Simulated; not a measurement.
# Al8Sn6, a composed functional: a self-consistent calculation at fixed positions

Program: an electronic-structure code (development build), plane waves with its own PAW datasets. The cell is a slab in vacuum. It was generated, and needn't be a real material.

## Input

Lengths are in Å, energies in eV and positions fractional. Keys for the starting density, mixing and convergence are left out.

```yaml
crystal:
  lattice:
    - [11.839865, 0.0, 0.0]
    - [-0.649155, -3.970967, 0.0]
    - [0.0, 0.0, 17.491167]
  atoms:
    - { symbol: Al, position: [0.015761, 0.618744, 0.130964] }
    - { symbol: Al, position: [0.850751, 0.034993, 0.302147] }
    - { symbol: Sn, position: [0.319845, 0.279843, 0.018014] }
    - { symbol: Sn, position: [0.183987, 0.757869, 0.185727] }
    - { symbol: Al, position: [0.26698, 0.200498, 0.147007] }
    - { symbol: Al, position: [0.129232, 0.723662, 0.323812] }
    - { symbol: Al, position: [0.781508, 0.990939, 0.121214] }
    - { symbol: Al, position: [0.649725, 0.400191, 0.295848] }
    - { symbol: Sn, position: [0.592519, 0.959315, 0.049856] }
    - { symbol: Sn, position: [0.444712, 0.332249, 0.223962] }
    - { symbol: Sn, position: [0.975014, 0.109023, 0.048488] }
    - { symbol: Sn, position: [0.824303, 0.520554, 0.210505] }
    - { symbol: Al, position: [0.521067, 0.382335, 0.086095] }
    - { symbol: Al, position: [0.371478, 0.758662, 0.26506] }
kpoints:
  mp_grid: { grid: [2, 5, 1], shift: [0.5, 0.0, 0.0] }
magnetization:
  spin_polarized: false
scf:
  occupations: { method: fermi_dirac, width: 0.0262 }
  lower_state_search: "off"
hamiltonian:
  pseudopotentials: { kind: paw }
  xc: { exchange: { slater: 0.14, b88: 0.86 }, correlation: pbe }
basis:
  ecutwfc: 420
```

## Result

- Free energy: -40334.6718 eV per cell, -2881.0480 eV per atom (its zero depends on the PAW datasets)
- Energy extrapolated to zero smearing: -40334.6576 eV per cell
- Valence electrons: 108
- k-points at the start of the run: 5
- Spin: not polarised

Electrons near each atom are the smooth valence density's integral over a sphere (radii in Å: Al 1.40, Sn 1.40). The spheres may overlap, only waves up to 11 Å⁻¹ are summed, and the values aren't ionic charges.

| Atom | Electrons |
|---|---|
| Al 1 | 2.57 |
| Al 2 | 1.89 |
| Sn 3 | 12.29 |
| Sn 4 | 13.11 |
| Al 5 | 3.09 |
| Al 6 | 1.74 |
| Al 7 | 2.19 |
| Al 8 | 1.84 |
| Sn 9 | 12.68 |
| Sn 10 | 12.87 |
| Sn 11 | 12.39 |
| Sn 12 | 12.69 |
| Al 13 | 2.75 |
| Al 14 | 2.53 |

Long-wave Fourier components of the smooth valence density, as its integral over the cell times exp(-iG·r), in electrons:

| h k l | d, Å | Re | Im |
|---|---|---|---|
| 0 0 1 | 17.491 | 55.7 | -68.0 |
| 1 0 0 | 11.685 | -4.59 | -7.05 |
| 1 0 1 | 9.716 | -5.55 | -4.16 |
| 1 0 -1 | 9.716 | -0.54 | -6.65 |
| 0 0 2 | 8.746 | -6.37 | -41.9 |
| 1 0 2 | 7.002 | -3.37 | -2.88 |
| 1 0 -2 | 7.002 | 0.86 | 0.52 |
| 2 0 0 | 5.842 | 1.27 | 10.5 |
| 0 0 3 | 5.830 | 1.22 | -0.31 |
| 2 0 1 | 5.541 | 12.9 | 5.61 |
| 2 0 -1 | 5.541 | -2.74 | 0.13 |
| 1 0 3 | 5.217 | -3.27 | -3.11 |
| 1 0 -3 | 5.217 | -9.65 | 5.38 |
| 2 0 2 | 4.858 | 9.61 | -8.75 |

This state isn't known to be the ground state.
